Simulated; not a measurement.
# RbCrTe4, ωPBEh: a self-consistent calculation at fixed positions

Program: an electronic-structure code (development build), plane waves with its own PAW datasets. The cell is a known structure type with other elements put in, at an estimated volume. It was generated, and needn't be a real material.

## Input

Lengths are in Å, energies in eV and positions fractional. Keys for the starting density, mixing and convergence are left out.

```yaml
crystal:
  lattice:
    - [4.576216, 0.0, 0.0]
    - [0.0, 4.576216, 0.0]
    - [0.0, 0.0, 7.887738]
  atoms:
    - { symbol: Rb, position: [0.5, 0.5, 0.5] }
    - { symbol: Cr, position: [0.0, 0.0, 0.0], spin: 3.0 }
    - { symbol: Te, position: [0.5, 0.0, 0.0] }
    - { symbol: Te, position: [0.0, 0.5, 0.0] }
    - { symbol: Te, position: [0.0, 0.0, 0.277] }
    - { symbol: Te, position: [0.0, 0.0, 0.723] }
kpoints:
  mp_grid: { grid: [4, 4, 3], shift: [0, 0, 0] }
magnetization:
  spin_polarized: true
scf:
  occupations: { method: fermi_dirac }
hamiltonian:
  pseudopotentials: { kind: paw }
  xc: wpbeh
basis:
  ecutwfc: 420
```

## Result

- Free energy: -34564.2580 eV per cell, -5760.7097 eV per atom (its zero depends on the PAW datasets)
- Energy extrapolated to zero smearing: -34564.2043 eV per cell
- Valence electrons: 87
- k-points at the start of the run: 12
- Spin: collinear
- Total spin moment of the cell: about 2.7 μB

Electrons near each atom are the smooth valence density's integral over a sphere (radii in Å: Rb 1.40, Cr 1.40, Te 1.40). The spheres may overlap, only waves up to 11 Å⁻¹ are summed, and the values aren't ionic charges. The spin moments are the program's own, from other spheres that don't overlap.

| Atom | Electrons | Spin moment, μB |
|---|---|---|
| Rb 1 | 7.47 | 0.02 |
| Cr 2 | 15.42 | 2.01 |
| Te 3 | 14.42 | -0.01 |
| Te 4 | 14.42 | -0.01 |
| Te 5 | 14.39 | 0.02 |
| Te 6 | 14.39 | 0.02 |

Long-wave Fourier components of the smooth valence density, as its integral over the cell times exp(-iG·r), in electrons:

| h k l | d, Å | Re | Im |
|---|---|---|---|
| 0 0 1 | 7.888 | 29.5 | 0.00 |
| 0 1 0 | 4.576 | 30.4 | 0.00 |
| 1 0 0 | 4.576 | 30.4 | 0.00 |
| 0 1 1 | 3.958 | 12.7 | 0.00 |
| 0 1 -1 | 3.958 | 12.7 | 0.00 |
| 1 0 1 | 3.958 | 12.7 | 0.00 |
| 1 0 -1 | 3.958 | 12.7 | 0.00 |
| 0 0 2 | 3.944 | 17.7 | 0.00 |
| 1 1 0 | 3.236 | 14.6 | 0.00 |
| 1 -1 0 | 3.236 | 14.6 | 0.00 |
| 1 1 1 | 2.994 | -16.4 | 0.00 |
| 1 1 -1 | 2.994 | -16.4 | 0.00 |
| 1 -1 1 | 2.994 | -16.4 | 0.00 |
| 1 -1 -1 | 2.994 | -16.4 | 0.00 |

This state isn't known to be the ground state.
